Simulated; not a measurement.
# SrNiDy2O5, r2SCAN: a self-consistent calculation at fixed positions

Program: an electronic-structure code (development build), plane waves with its own PAW datasets. The cell is a known structure type with other elements put in, at an estimated volume. It was generated, and needn't be a real material.

## Input

Lengths are in Å, energies in eV and positions fractional. Keys for the starting density, mixing and convergence are left out.

```yaml
crystal:
  lattice:
    - [0.0, 5.682093, 0.0]
    - [3.711016, 0.0, 0.0]
    - [1.855508, 2.841047, -5.582752]
  atoms:
    - { symbol: Sr, position: [0.0, 0.0, 0.0] }
    - { symbol: Ni, position: [0.5, 0.5, 0.0] }
    - { symbol: Dy, position: [0.7029, 0.2029, 0.5942] }
    - { symbol: Dy, position: [0.2971, 0.7971, 0.4058] }
    - { symbol: O, position: [0.112, 0.352, 0.296] }
    - { symbol: O, position: [0.592, 0.352, 0.296] }
    - { symbol: O, position: [0.888, 0.648, 0.704] }
    - { symbol: O, position: [0.408, 0.648, 0.704] }
    - { symbol: O, position: [0.5, 0.0, 0.0] }
kpoints:
  mp_grid: { grid: [4, 5, 3], shift: [0.0, 0.5, 0.0] }
magnetization:
  spin_polarized: false
scf:
  occupations: { method: fermi_dirac }
hamiltonian:
  pseudopotentials: { kind: paw }
  xc: r2scan
basis:
  ecutwfc: 500
```

## Result

- Free energy: -33482.2792 eV per cell, -3720.2532 eV per atom (its zero depends on the PAW datasets)
- Energy extrapolated to zero smearing: -33481.9954 eV per cell
- Valence electrons: 98
- k-points at the start of the run: 31 (the crystal's symmetry wasn't imposed)
- Spin: not polarised

Electrons near each atom are the smooth valence density's integral over a sphere (radii in Å: Sr 1.40, Ni 1.38, Dy 1.40, O 0.95). The spheres may overlap, only waves up to 11 Å⁻¹ are summed, and the values aren't ionic charges.

| Atom | Electrons |
|---|---|
| Sr 1 | 7.94 |
| Ni 2 | 18.24 |
| Dy 3 | 18.03 |
| Dy 4 | 18.03 |
| O 5 | 5.70 |
| O 6 | 5.70 |
| O 7 | 5.70 |
| O 8 | 5.70 |
| O 9 | 5.84 |

Long-wave Fourier components of the smooth valence density, as its integral over the cell times exp(-iG·r), in electrons:

| h k l | d, Å | Re | Im |
|---|---|---|---|
| 0 0 1 | 5.583 | -5.08 | 0.00 |
| 1 0 1 | 5.064 | -24.8 | 0.00 |
| 1 0 0 | 5.064 | -24.8 | 0.00 |
| 0 1 0 | 3.522 | -7.84 | 0.00 |
| 0 1 1 | 3.522 | -7.84 | 0.00 |
| 1 0 2 | 3.113 | 7.63 | 0.00 |
| 1 0 -1 | 3.113 | 7.63 | 0.00 |
| 1 1 1 | 3.107 | -10.9 | 0.00 |
| 1 -1 0 | 3.107 | -10.9 | 0.00 |
| 2 0 1 | 2.841 | 28.6 | 0.00 |
| 0 0 2 | 2.791 | 16.1 | 0.00 |
| 1 1 2 | 2.715 | 31.9 | -0.01 |
| 1 -1 1 | 2.715 | 31.9 | 0.01 |
| 1 1 0 | 2.715 | 31.9 | 0.01 |

This state isn't known to be the ground state.
